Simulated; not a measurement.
# ScCd4Al8Zn, PBE: a self-consistent calculation at fixed positions

Program: an electronic-structure code (development build), plane waves with its own PAW datasets. The cell is a crystal's, with a point defect. It was generated, and needn't be a real material.

## Input

Lengths are in Å, energies in eV and positions fractional. Keys for the starting density, mixing and convergence are left out.

```yaml
crystal:
  lattice:
    - [-0.093134, 0.005299, 5.509689]
    - [4.677522, -4.730217, 2.669558]
    - [4.905775, 4.865336, -2.830948]
  atoms:
    - { symbol: Sc, position: [0.016961, 0.00934, 0.003359] }
    - { symbol: Cd, position: [0.477442, 0.017796, 0.497246] }
    - { symbol: Cd, position: [0.479108, 0.517811, 0.99751] }
    - { symbol: Cd, position: [0.970878, 0.018887, 0.485238] }
    - { symbol: Cd, position: [0.003944, 0.485956, 0.018667] }
    - { symbol: Al, position: [0.505794, 0.772012, 0.782787] }
    - { symbol: Al, position: [0.272775, 0.22481, 0.789923] }
    - { symbol: Al, position: [0.466655, 0.21643, 0.2025] }
    - { symbol: Al, position: [0.719229, 0.789478, 0.205058] }
    - { symbol: Al, position: [0.015762, 0.337484, 0.348714] }
    - { symbol: Al, position: [0.325951, 0.656515, 0.341368] }
    - { symbol: Al, position: [0.022036, 0.65052, 0.674263] }
    - { symbol: Al, position: [0.648539, 0.343192, 0.655529] }
    - { symbol: Zn, position: [0.560412, 0.978785, 0.986805] }
kpoints:
  mp_grid: { grid: [4, 3, 3], shift: [0.0, 0.0, 0.5] }
magnetization:
  spin_polarized: false
scf:
  occupations: { method: fermi_dirac }
  lower_state_search: "off"
hamiltonian:
  pseudopotentials: { kind: paw }
  xc: pbe
basis:
  ecutwfc: 420
```

## Result

- Free energy: -42765.8091 eV per cell, -3054.7007 eV per atom (its zero depends on the PAW datasets)
- Energy extrapolated to zero smearing: -42765.6762 eV per cell
- Valence electrons: 127
- k-points at the start of the run: 19
- Spin: not polarised

Electrons near each atom are the smooth valence density's integral over a sphere (radii in Å: Sc 1.40, Cd 1.40, Al 1.40, Zn 1.40). The spheres may overlap, only waves up to 11 Å⁻¹ are summed, and the values aren't ionic charges.

| Atom | Electrons |
|---|---|
| Sc 1 | 9.42 |
| Cd 2 | 18.98 |
| Cd 3 | 19.04 |
| Cd 4 | 18.99 |
| Cd 5 | 19.06 |
| Al 6 | 2.52 |
| Al 7 | 2.32 |
| Al 8 | 2.33 |
| Al 9 | 2.55 |
| Al 10 | 1.95 |
| Al 11 | 1.88 |
| Al 12 | 1.89 |
| Al 13 | 1.91 |
| Zn 14 | 12.47 |

Long-wave Fourier components of the smooth valence density, as its integral over the cell times exp(-iG·r), in electrons:

| h k l | d, Å | Re | Im |
|---|---|---|---|
| 0 0 1 | 6.877 | 18.2 | -2.94 |
| 0 1 0 | 6.686 | 17.3 | -2.97 |
| 1 0 -1 | 4.845 | -2.97 | 4.34 |
| 0 1 -1 | 4.799 | -45.2 | 5.13 |
| 0 1 1 | 4.788 | -46.4 | 5.40 |
| 1 0 0 | 4.782 | -3.34 | 0.18 |
| 1 1 -1 | 4.771 | -3.87 | -0.54 |
| 1 1 0 | 4.706 | -4.30 | 1.30 |
| 1 0 -2 | 3.455 | -1.71 | 4.22 |
| 0 0 2 | 3.438 | 69.6 | 1.38 |
| 1 1 -2 | 3.430 | -1.26 | -3.59 |
| 1 -1 -1 | 3.410 | -1.14 | 8.55 |
| 1 -1 0 | 3.389 | -1.63 | 10.1 |
| 1 0 1 | 3.387 | -2.02 | -4.02 |

This state isn't known to be the ground state.
